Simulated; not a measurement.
# SnScPd2, a composed functional: a self-consistent calculation at fixed positions

Program: an electronic-structure code (development build), plane waves with its own PAW datasets. The cell matches entry 1522424 of the Crystallography Open Database, at 0.976 times its volume per atom.

## Input

Lengths are in Å, energies in eV and positions fractional. Keys for the starting density, mixing and convergence are left out.

```yaml
crystal:
  lattice:
    - [0.0, 3.225733, 3.225733]
    - [3.225733, 0.0, 3.225733]
    - [3.225733, 3.225733, 0.0]
  atoms:
    - { symbol: Sn, position: [0.5, 0.5, 0.5] }
    - { symbol: Sc, position: [0.0, 0.0, 0.0] }
    - { symbol: Pd, position: [0.25, 0.25, 0.25] }
    - { symbol: Pd, position: [0.75, 0.75, 0.75] }
kpoints:
  mp_grid: { grid: [5, 5, 5], shift: [0.0, 0.0, 0.0] }
magnetization:
  spin_polarized: false
scf:
  occupations: { method: methfessel_paxton, width: 0.083 }
  lower_state_search: "off"
hamiltonian:
  pseudopotentials: { kind: paw }
  xc: { exchange: b88, correlation: lda }
basis:
  ecutwfc: 420
```

## Result

- Free energy: -22351.3358 eV per cell, -5587.8339 eV per atom (its zero depends on the PAW datasets)
- Energy extrapolated to zero smearing: -22351.3347 eV per cell
- Valence electrons: 61
- k-points at the start of the run: 10
- Spin: not polarised

Electrons near each atom are the smooth valence density's integral over a sphere (radii in Å: Sn 1.40, Sc 1.40, Pd 1.40). The spheres may overlap, only waves up to 11 Å⁻¹ are summed, and the values aren't ionic charges.

| Atom | Electrons |
|---|---|
| Sn 1 | 12.48 |
| Sc 2 | 9.70 |
| Pd 3 | 17.51 |
| Pd 4 | 17.51 |

Long-wave Fourier components of the smooth valence density, as its integral over the cell times exp(-iG·r), in electrons:

| h k l | d, Å | Re | Im |
|---|---|---|---|
| 0 0 1 | 3.725 | -2.18 | 0.00 |
| 0 1 0 | 3.725 | -2.18 | 0.00 |
| 1 0 0 | 3.725 | -2.18 | 0.00 |
| 1 1 1 | 3.725 | -2.18 | 0.00 |
| 0 1 1 | 3.226 | -9.34 | 0.00 |
| 1 0 1 | 3.226 | -9.34 | 0.00 |
| 1 1 0 | 3.226 | -9.34 | 0.00 |
| 1 2 1 | 2.281 | 28.8 | 0.00 |
| 2 1 1 | 2.281 | 28.8 | 0.00 |
| 0 1 -1 | 2.281 | 28.8 | 0.00 |
| 1 0 -1 | 2.281 | 28.8 | 0.00 |
| 1 1 2 | 2.281 | 28.8 | 0.00 |
| 1 -1 0 | 2.281 | 28.8 | 0.00 |
| 1 1 -1 | 1.945 | -1.09 | 0.00 |

This state isn't known to be the ground state.
